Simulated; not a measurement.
# NiAg2O2, a composed functional: a self-consistent calculation at fixed positions

Program: an electronic-structure code (development build), plane waves with its own PAW datasets. The cell matches entry 1509683 of the Crystallography Open Database, at 0.995 times its volume per atom.

## Input

Lengths are in Å, energies in eV and positions fractional. Keys for the starting density, mixing and convergence are left out.

```yaml
crystal:
  lattice:
    - [1.4573318, 0.84139158, 7.99760806]
    - [-1.4573318, 0.84139158, 7.99760806]
    - [0.0, -1.68278317, 7.99760806]
  atoms:
    - { symbol: Ni, position: [0.0, 0.0, 0.0], spin: 2.0 }
    - { symbol: Ag, position: [0.21395, 0.21395, 0.21395], spin: 0.0 }
    - { symbol: Ag, position: [0.78605, 0.78605, 0.78605], spin: 0.0 }
    - { symbol: O, position: [0.37589, 0.37589, 0.37589], spin: 0.0 }
    - { symbol: O, position: [0.62411, 0.62411, 0.62411], spin: 0.0 }
kpoints:
  mp_grid: { grid: [7, 7, 7], shift: [0, 0, 0] }
magnetization:
  spin_polarized: true
scf:
  occupations: { method: gaussian, width: 0.016 }
hamiltonian:
  pseudopotentials: { kind: paw }
  xc:
    exchange: pbe
    correlation: pbe
    exx: { coeff: 0.263, omega: 0.176 }
basis:
  ecutwfc: 420
```

## Result

- Free energy: -22157.3738 eV per cell, -4431.4748 eV per atom (its zero depends on the PAW datasets)
- Energy extrapolated to zero smearing: -22157.3738 eV per cell
- Valence electrons: 68
- k-points at the start of the run: 44
- Spin: collinear
- Total spin moment of the cell: about 1.2 μB

Electrons near each atom are the smooth valence density's integral over a sphere (radii in Å: Ni 1.38, Ag 1.40, O 0.95). The spheres may overlap, only waves up to 11 Å⁻¹ are summed, and the values aren't ionic charges. The spin moments are the program's own, from other spheres that don't overlap.

| Atom | Electrons | Spin moment, μB |
|---|---|---|
| Ni 1 | 18.26 | 1.31 |
| Ag 2 | 18.06 | 0.01 |
| Ag 3 | 18.06 | 0.01 |
| O 4 | 5.67 | -0.11 |
| O 5 | 5.67 | -0.11 |

Long-wave Fourier components of the smooth valence density, as its integral over the cell times exp(-iG·r), in electrons:

| h k l | d, Å | Re | Im |
|---|---|---|---|
| 1 1 1 | 7.998 | 2.79 | 0.00 |
| 2 2 2 | 3.999 | 8.53 | 0.00 |
| 3 3 3 | 2.666 | 27.0 | 0.00 |
| 0 0 1 | 2.510 | 11.6 | 0.00 |
| 0 1 0 | 2.510 | 11.6 | 0.00 |
| 1 0 0 | 2.510 | 11.6 | 0.00 |
| 1 1 0 | 2.470 | -7.10 | 0.00 |
| 1 0 1 | 2.470 | -7.10 | 0.00 |
| 0 1 1 | 2.470 | -7.10 | 0.00 |
| 1 1 2 | 2.327 | 16.9 | 0.00 |
| 2 1 1 | 2.327 | 16.9 | 0.00 |
| 1 2 1 | 2.327 | 16.9 | 0.00 |
| 2 2 1 | 2.234 | 33.9 | 0.00 |
| 2 1 2 | 2.234 | 33.9 | 0.00 |

This state isn't known to be the ground state.
